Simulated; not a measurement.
# Pt3RhTm2Si2, a composed functional: a self-consistent calculation at fixed positions

Program: an electronic-structure code (development build), plane waves with its own PAW datasets. The cell is a crystal's, with a point defect. It was generated, and needn't be a real material.

## Input

Lengths are in Å, energies in eV and positions fractional. Keys for the starting density, mixing and convergence are left out.

```yaml
crystal:
  lattice:
    - [2.083843, 3.615968, -0.001293]
    - [-2.086605, 3.617563, 0.004863]
    - [-0.012316, 0.004123, 8.323585]
  atoms:
    - { symbol: Pt, position: [0.336888, 0.347291, 0.588602] }
    - { symbol: Pt, position: [0.675667, 0.649878, 0.081674] }
    - { symbol: Rh, position: [0.349977, 0.320101, 0.90477] }
    - { symbol: Pt, position: [0.658169, 0.689625, 0.407727] }
    - { symbol: Tm, position: [0.332378, 0.331738, 0.245181] }
    - { symbol: Tm, position: [0.667129, 0.655282, 0.747877] }
    - { symbol: Si, position: [0.004837, 0.97925, 0.000929] }
    - { symbol: Si, position: [0.989791, 0.007347, 0.504383] }
kpoints:
  mp_grid: { grid: [5, 5, 2], shift: [0.5, 0.0, 0.5] }
magnetization:
  spin_polarized: false
scf:
  occupations: { method: fermi_dirac }
  lower_state_search: "off"
hamiltonian:
  pseudopotentials: { kind: paw }
  xc: { exchange: { rpbe: 0.35, pbe: 0.65 }, correlation: lyp }
basis:
  ecutwfc: 420
```

## Result

- Free energy: -71033.1039 eV per cell, -8879.1380 eV per atom (its zero depends on the PAW datasets)
- Energy extrapolated to zero smearing: -71032.6997 eV per cell
- Valence electrons: 125
- k-points at the start of the run: 25
- Spin: not polarised

Electrons near each atom are the smooth valence density's integral over a sphere (radii in Å: Pt 1.40, Rh 1.40, Tm 1.40, Si 1.40). The spheres may overlap, only waves up to 11 Å⁻¹ are summed, and the values aren't ionic charges.

| Atom | Electrons |
|---|---|
| Pt 1 | 17.41 |
| Pt 2 | 17.40 |
| Rh 3 | 16.64 |
| Pt 4 | 17.37 |
| Tm 5 | 21.32 |
| Tm 6 | 21.35 |
| Si 7 | 3.74 |
| Si 8 | 3.78 |

Long-wave Fourier components of the smooth valence density, as its integral over the cell times exp(-iG·r), in electrons:

| h k l | d, Å | Re | Im |
|---|---|---|---|
| 0 0 1 | 8.324 | -0.11 | 0.50 |
| 0 0 2 | 4.162 | -9.36 | -0.86 |
| 1 1 0 | 3.617 | -37.4 | 0.31 |
| 0 1 0 | 3.614 | -39.6 | -0.13 |
| 1 0 0 | 3.612 | -40.3 | 1.15 |
| 0 1 1 | 3.319 | -7.38 | -3.39 |
| 1 1 1 | 3.318 | 7.57 | 0.92 |
| 1 1 -1 | 3.316 | -7.05 | -3.15 |
| 1 0 -1 | 3.316 | 7.87 | 1.91 |
| 0 1 -1 | 3.311 | 5.67 | -0.01 |
| 1 0 1 | 3.311 | -7.45 | 0.01 |
| 0 0 3 | 2.775 | 0.07 | -0.17 |
| 0 1 2 | 2.733 | 7.72 | 5.11 |
| 1 1 2 | 2.731 | 8.03 | -1.54 |

This state isn't known to be the ground state.
